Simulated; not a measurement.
# W2Se4, PBE: a self-consistent calculation at fixed positions

Program: an electronic-structure code (development build), plane waves with its own PAW datasets. The cell matches entry 9009146 of the Crystallography Open Database, at 1.036 times its volume per atom.

## Input

Lengths are in Å, energies in eV and positions fractional. Keys for the starting density, mixing and convergence are left out.

```yaml
crystal:
  lattice:
    - [1.664521, 2.883031, 0.0]
    - [-1.664521, 2.883031, 0.0]
    - [0.0, 0.0, 13.12391]
  atoms:
    - { symbol: W, position: [0.33333, 0.33334, 0.25] }
    - { symbol: W, position: [0.66666, 0.66667, 0.75] }
    - { symbol: Se, position: [0.33333, 0.33334, 0.621] }
    - { symbol: Se, position: [0.66666, 0.66667, 0.121] }
    - { symbol: Se, position: [0.33333, 0.33334, 0.879] }
    - { symbol: Se, position: [0.66667, 0.66667, 0.379] }
kpoints:
  mp_grid: { grid: [6, 6, 2], shift: [0.0, 0.0, 0.0] }
magnetization:
  spin_polarized: false
scf:
  occupations: { method: fermi_dirac }
  lower_state_search: "off"
hamiltonian:
  pseudopotentials: { kind: paw }
  xc: pbe
basis:
  ecutwfc: 420
```

## Result

- Free energy: -42649.2397 eV per cell, -7108.2066 eV per atom (its zero depends on the PAW datasets)
- Energy extrapolated to zero smearing: -42649.2392 eV per cell
- Valence electrons: 92
- k-points at the start of the run: 14
- Spin: not polarised

Electrons near each atom are the smooth valence density's integral over a sphere (radii in Å: W 1.40, Se 1.40). The spheres may overlap, only waves up to 11 Å⁻¹ are summed, and the values aren't ionic charges.

| Atom | Electrons |
|---|---|
| W 1 | 12.52 |
| W 2 | 12.52 |
| Se 3 | 15.19 |
| Se 4 | 15.19 |
| Se 5 | 15.19 |
| Se 6 | 15.19 |

Long-wave Fourier components of the smooth valence density, as its integral over the cell times exp(-iG·r), in electrons:

| h k l | d, Å | Re | Im |
|---|---|---|---|
| 0 0 2 | 6.562 | -21.1 | 0.00 |
| 0 0 4 | 3.281 | -29.6 | 0.00 |
| 0 1 0 | 2.883 | -28.2 | 0.00 |
| 1 0 0 | 2.883 | -28.2 | 0.00 |
| 1 1 0 | 2.883 | -28.2 | 0.00 |
| 0 1 1 | 2.816 | 13.2 | 0.00 |
| 0 1 -1 | 2.816 | -13.2 | 0.00 |
| 1 0 1 | 2.816 | 13.2 | 0.00 |
| 1 0 -1 | 2.816 | -13.2 | 0.00 |
| 1 1 1 | 2.816 | -13.2 | 0.00 |
| 1 1 -1 | 2.816 | 13.2 | 0.00 |
| 0 1 2 | 2.639 | 5.14 | 0.00 |
| 0 1 -2 | 2.639 | 5.14 | 0.00 |
| 1 0 2 | 2.639 | 5.14 | 0.00 |

This state isn't known to be the ground state.
